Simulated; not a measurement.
# Rh6CaAs4, a composed functional: a self-consistent calculation at fixed positions

Program: an electronic-structure code (development build), plane waves with its own PAW datasets. The cell is strained, with displaced atoms. It was generated, and needn't be a real material.

## Input

Lengths are in Å, energies in eV and positions fractional. Keys for the starting density, mixing and convergence are left out.

```yaml
crystal:
  lattice:
    - [7.650115, -0.009876, -0.094821]
    - [-3.833611, 6.235782, 0.092628]
    - [-0.049445, 0.027227, 3.828557]
  atoms:
    - { symbol: Rh, position: [0.456593, 0.441678, 0.06436] }
    - { symbol: Rh, position: [0.972923, 0.49559, 0.003193] }
    - { symbol: Rh, position: [0.552598, 0.031712, 0.055944] }
    - { symbol: Ca, position: [0.009947, 0.0816, 0.013955] }
    - { symbol: As, position: [0.790263, 0.215656, 0.487403] }
    - { symbol: As, position: [0.411011, 0.202627, 0.495865] }
    - { symbol: As, position: [0.787939, 0.623896, 0.480001] }
    - { symbol: As, position: [0.340132, 0.647477, 0.061945] }
    - { symbol: Rh, position: [0.225294, 0.800353, 0.463138] }
    - { symbol: Rh, position: [0.5814, 0.745228, 0.45493] }
    - { symbol: Rh, position: [0.169687, 0.379243, 0.50523] }
kpoints:
  mp_grid: { grid: [3, 3, 5], shift: [0.5, 0.0, 0.0] }
magnetization:
  spin_polarized: false
scf:
  occupations: { method: fermi_dirac, width: 0.0925 }
  lower_state_search: "off"
hamiltonian:
  pseudopotentials: { kind: paw }
  xc:
    exchange: { pbe: { weight: 1.0, kappa: 1.025, mu: 0.2221 } }
    correlation: pbesol
basis:
  ecutwfc: 420
```

## Result

- Free energy: -59786.9980 eV per cell, -5435.1816 eV per atom (its zero depends on the PAW datasets)
- Energy extrapolated to zero smearing: -59786.8969 eV per cell
- Valence electrons: 172
- k-points at the start of the run: 23
- Spin: not polarised

Electrons near each atom are the smooth valence density's integral over a sphere (radii in Å: Rh 1.40, Ca 1.40, As 1.40). The spheres may overlap, only waves up to 11 Å⁻¹ are summed, and the values aren't ionic charges.

| Atom | Electrons |
|---|---|
| Rh 1 | 16.89 |
| Rh 2 | 16.32 |
| Rh 3 | 16.47 |
| Ca 4 | 8.63 |
| As 5 | 14.39 |
| As 6 | 14.32 |
| As 7 | 14.28 |
| As 8 | 15.46 |
| Rh 9 | 16.33 |
| Rh 10 | 16.84 |
| Rh 11 | 16.59 |

Long-wave Fourier components of the smooth valence density, as its integral over the cell times exp(-iG·r), in electrons:

| h k l | d, Å | Re | Im |
|---|---|---|---|
| 1 -1 0 | 6.525 | -15.7 | 17.2 |
| 1 0 0 | 6.511 | -21.3 | -10.5 |
| 0 1 0 | 6.230 | -24.6 | 0.33 |
| 0 0 1 | 3.827 | -17.9 | -23.4 |
| 2 -1 0 | 3.824 | -7.01 | -1.83 |
| 1 -2 0 | 3.654 | -12.4 | -2.49 |
| 1 1 0 | 3.646 | -8.42 | 0.26 |
| 1 -1 -1 | 3.344 | -11.4 | 8.26 |
| 1 0 -1 | 3.320 | -0.06 | -17.1 |
| 0 1 1 | 3.282 | 2.25 | 0.11 |
| 1 0 1 | 3.280 | -4.25 | 6.70 |
| 2 -2 0 | 3.263 | 12.6 | -2.14 |
| 1 -1 1 | 3.260 | -2.69 | 10.9 |
| 2 0 0 | 3.256 | 5.99 | 7.95 |

This state isn't known to be the ground state.
